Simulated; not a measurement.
# Sn2S2Ni3, PBEsol: a self-consistent calculation at fixed positions

Program: an electronic-structure code (development build), plane waves with its own PAW datasets. The cell matches entry 1539799 of the Crystallography Open Database, at 1.029 times its volume per atom.

## Input

Lengths are in Å, energies in eV and positions fractional. Keys for the starting density, mixing and convergence are left out.

```yaml
crystal:
  lattice:
    - [2.75806823, 1.59237049, 4.44064128]
    - [-2.75806823, 1.59237049, 4.44064128]
    - [0.0, -3.18474098, 4.44064128]
  atoms:
    - { symbol: Sn, position: [0.5, 0.5, 0.5] }
    - { symbol: S, position: [0.2178, 0.2178, 0.2178] }
    - { symbol: S, position: [0.7822, 0.7822, 0.7822] }
    - { symbol: Ni, position: [0.5, 0.5, 0.0] }
    - { symbol: Ni, position: [0.0, 0.5, 0.5] }
    - { symbol: Ni, position: [0.5, 0.0, 0.5] }
    - { symbol: Sn, position: [0.0, 0.0, 0.0] }
kpoints:
  mp_grid: { grid: [4, 4, 4], shift: [0.0, 0.0, 0.0] }
magnetization:
  spin_polarized: false
scf:
  occupations: { method: fermi_dirac }
  lower_state_search: "off"
hamiltonian:
  pseudopotentials: { kind: paw }
  xc: pbesol
basis:
  ecutwfc: 420
```

## Result

- Free energy: -31087.3119 eV per cell, -4441.0446 eV per atom (its zero depends on the PAW datasets)
- Energy extrapolated to zero smearing: -31087.2395 eV per cell
- Valence electrons: 94
- k-points at the start of the run: 13
- Spin: not polarised

Electrons near each atom are the smooth valence density's integral over a sphere (radii in Å: Sn 1.40, S 1.32, Ni 1.38). The spheres may overlap, only waves up to 11 Å⁻¹ are summed, and the values aren't ionic charges.

| Atom | Electrons |
|---|---|
| Sn 1 | 12.17 |
| S 2 | 5.45 |
| S 3 | 5.45 |
| Ni 4 | 17.93 |
| Ni 5 | 17.93 |
| Ni 6 | 17.93 |
| Sn 7 | 12.19 |

Long-wave Fourier components of the smooth valence density, as its integral over the cell times exp(-iG·r), in electrons:

| h k l | d, Å | Re | Im |
|---|---|---|---|
| 0 1 0 | 4.497 | -14.1 | 0.00 |
| 1 0 0 | 4.497 | -14.1 | 0.00 |
| 0 0 1 | 4.497 | -14.1 | 0.00 |
| 1 1 1 | 4.441 | 42.4 | 0.00 |
| 1 1 0 | 3.882 | -2.18 | 0.00 |
| 0 1 1 | 3.882 | -2.18 | 0.00 |
| 1 0 1 | 3.882 | -2.18 | 0.00 |
| 0 1 -1 | 2.758 | 6.32 | 0.00 |
| 1 0 -1 | 2.758 | 6.32 | 0.00 |
| 1 -1 0 | 2.758 | 6.32 | 0.00 |
| 1 2 1 | 2.732 | 4.88 | 0.00 |
| 2 1 1 | 2.732 | 4.88 | 0.00 |
| 1 1 2 | 2.732 | 4.88 | 0.00 |
| 1 1 -1 | 2.351 | 36.0 | 0.00 |

This state isn't known to be the ground state.
